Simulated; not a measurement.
# Pt2Li4, a composed functional: a self-consistent calculation at fixed positions

Program: an electronic-structure code (development build), plane waves with its own PAW datasets. The cell is a known structure type with other elements put in, at an estimated volume, with no exact symmetry. It was generated, and needn't be a real material.

## Input

Lengths are in Å, energies in eV and positions fractional. Keys for the starting density, mixing and convergence are left out.

```yaml
crystal:
  lattice:
    - [2.14812589, 3.79901061, 0.01261817]
    - [-2.20984019, 3.84390338, 2.71157558]
    - [2.25482891, -3.8513537, 2.75711168]
  atoms:
    - { symbol: Pt, position: [0.994142, 0.000297, 0.985127] }
    - { symbol: Pt, position: [0.021798, 0.503372, 0.487976] }
    - { symbol: Li, position: [0.310838, 0.345145, 0.011914] }
    - { symbol: Li, position: [0.323142, 0.92728, 0.537122] }
    - { symbol: Li, position: [0.670889, 0.148938, 0.386751] }
    - { symbol: Li, position: [0.613398, 0.627272, 0.872709] }
kpoints:
  mp_grid: { grid: [5, 4, 4], shift: [0.0, 0.0, 0.0] }
magnetization:
  spin_polarized: false
scf:
  occupations: { method: fermi_dirac }
  lower_state_search: "off"
hamiltonian:
  pseudopotentials: { kind: paw }
  xc:
    exchange: { pbe: { weight: 1.0, kappa: 0.652, mu: 0.1745 } }
    correlation: pbe
basis:
  ecutwfc: 420
```

## Result

- Free energy: -25712.0719 eV per cell, -4285.3453 eV per atom (its zero depends on the PAW datasets)
- Energy extrapolated to zero smearing: -25712.0451 eV per cell
- Valence electrons: 48
- k-points at the start of the run: 42
- Spin: not polarised

Electrons near each atom are the smooth valence density's integral over a sphere (radii in Å: Pt 1.40, Li 1.40). The spheres may overlap, only waves up to 11 Å⁻¹ are summed, and the values aren't ionic charges.

| Atom | Electrons |
|---|---|
| Pt 1 | 16.90 |
| Pt 2 | 16.89 |
| Li 3 | 2.80 |
| Li 4 | 2.77 |
| Li 5 | 2.84 |
| Li 6 | 2.80 |

Long-wave Fourier components of the smooth valence density, as its integral over the cell times exp(-iG·r), in electrons:

| h k l | d, Å | Re | Im |
|---|---|---|---|
| 0 0 1 | 4.486 | -0.10 | 0.77 |
| 0 1 0 | 4.421 | 0.52 | -0.83 |
| 0 1 -1 | 3.837 | 23.7 | -1.42 |
| 1 1 -1 | 3.823 | 20.7 | -2.49 |
| 1 0 0 | 3.764 | 21.5 | -1.94 |
| 1 1 0 | 3.421 | 0.00 | 1.82 |
| 1 0 -1 | 3.401 | -0.44 | 1.98 |
| 0 1 1 | 2.734 | 13.4 | 0.04 |
| 1 1 -2 | 2.575 | -0.16 | 0.57 |
| 1 2 -1 | 2.559 | 1.12 | 4.05 |
| 1 0 1 | 2.548 | 0.18 | 0.78 |
| 1 -1 0 | 2.516 | 0.37 | 1.13 |
| 0 1 -2 | 2.331 | 0.29 | -0.39 |
| 0 2 -1 | 2.303 | -1.16 | -0.11 |

This state isn't known to be the ground state.
